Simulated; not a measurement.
# Pd2Pt2Se10Rb2, PBE: a self-consistent calculation at fixed positions

Program: an electronic-structure code (development build), plane waves with its own PAW datasets. The cell is a known structure type with other elements put in, at an estimated volume. It was generated, and needn't be a real material.

## Input

Lengths are in Å, energies in eV and positions fractional. Keys for the starting density, mixing and convergence are left out.

```yaml
crystal:
  lattice:
    - [6.280591, 0.0, 0.0]
    - [0.0, 7.299065, 0.0]
    - [-1.92116, 0.0, 8.826013]
  atoms:
    - { symbol: Pd, position: [0.5, 0.0, 0.5] }
    - { symbol: Pd, position: [0.5, 0.5, 0.5] }
    - { symbol: Pt, position: [0.1108, 0.25, 0.6099] }
    - { symbol: Pt, position: [0.8892, 0.75, 0.3901] }
    - { symbol: Se, position: [0.724, 0.25, 0.6359] }
    - { symbol: Se, position: [0.276, 0.75, 0.3641] }
    - { symbol: Se, position: [0.7088, 0.25, 0.8933] }
    - { symbol: Se, position: [0.2912, 0.75, 0.1067] }
    - { symbol: Se, position: [0.0432, 0.75, 0.6597] }
    - { symbol: Se, position: [0.9568, 0.25, 0.3403] }
    - { symbol: Se, position: [0.3115, 0.9874, 0.7129] }
    - { symbol: Se, position: [0.6885, 0.4874, 0.2871] }
    - { symbol: Se, position: [0.6885, 0.0126, 0.2871] }
    - { symbol: Se, position: [0.3115, 0.5126, 0.7129] }
    - { symbol: Rb, position: [0.2553, 0.25, 0.0493] }
    - { symbol: Rb, position: [0.7447, 0.75, 0.9507] }
kpoints:
  mp_grid: { grid: [3, 3, 2], shift: [0.0, 0.0, 0.5] }
magnetization:
  spin_polarized: false
scf:
  occupations: { method: fermi_dirac }
  lower_state_search: "off"
hamiltonian:
  pseudopotentials: { kind: paw }
  xc: pbe
basis:
  ecutwfc: 420
```

## Result

- Free energy: -100222.2106 eV per cell, -6263.8882 eV per atom (its zero depends on the PAW datasets)
- Energy extrapolated to zero smearing: -100222.1013 eV per cell
- Valence electrons: 250
- k-points at the start of the run: 6
- Spin: not polarised

Electrons near each atom are the smooth valence density's integral over a sphere (radii in Å: Pd 1.40, Pt 1.40, Se 1.40, Rb 1.40). The spheres may overlap, only waves up to 11 Å⁻¹ are summed, and the values aren't ionic charges.

| Atom | Electrons |
|---|---|
| Pd 1 | 17.40 |
| Pd 2 | 17.40 |
| Pt 3 | 17.18 |
| Pt 4 | 17.18 |
| Se 5 | 15.18 |
| Se 6 | 15.18 |
| Se 7 | 14.99 |
| Se 8 | 14.99 |
| Se 9 | 15.13 |
| Se 10 | 15.13 |
| Se 11 | 15.18 |
| Se 12 | 15.18 |
| Se 13 | 15.18 |
| Se 14 | 15.18 |
| Rb 15 | 7.45 |
| Rb 16 | 7.45 |

Long-wave Fourier components of the smooth valence density, as its integral over the cell times exp(-iG·r), in electrons:

| h k l | d, Å | Re | Im |
|---|---|---|---|
| 0 0 1 | 8.826 | -71.1 | 0.00 |
| 1 0 0 | 6.137 | -14.5 | 0.00 |
| 1 0 -1 | 5.631 | -27.2 | 0.00 |
| 0 1 1 | 5.625 | 26.2 | 0.00 |
| 0 1 -1 | 5.625 | -26.2 | 0.00 |
| 1 1 0 | 4.697 | 32.3 | 0.00 |
| 1 -1 0 | 4.697 | -32.3 | 0.00 |
| 1 0 1 | 4.601 | 26.6 | 0.00 |
| 1 1 -1 | 4.458 | 14.1 | 0.00 |
| 1 -1 -1 | 4.458 | -14.1 | 0.00 |
| 0 0 2 | 4.413 | -11.0 | 0.00 |
| 1 0 -2 | 4.010 | 31.3 | 0.00 |
| 1 1 1 | 3.892 | -11.5 | 0.00 |
| 1 -1 1 | 3.892 | 11.5 | 0.00 |

This state isn't known to be the ground state.
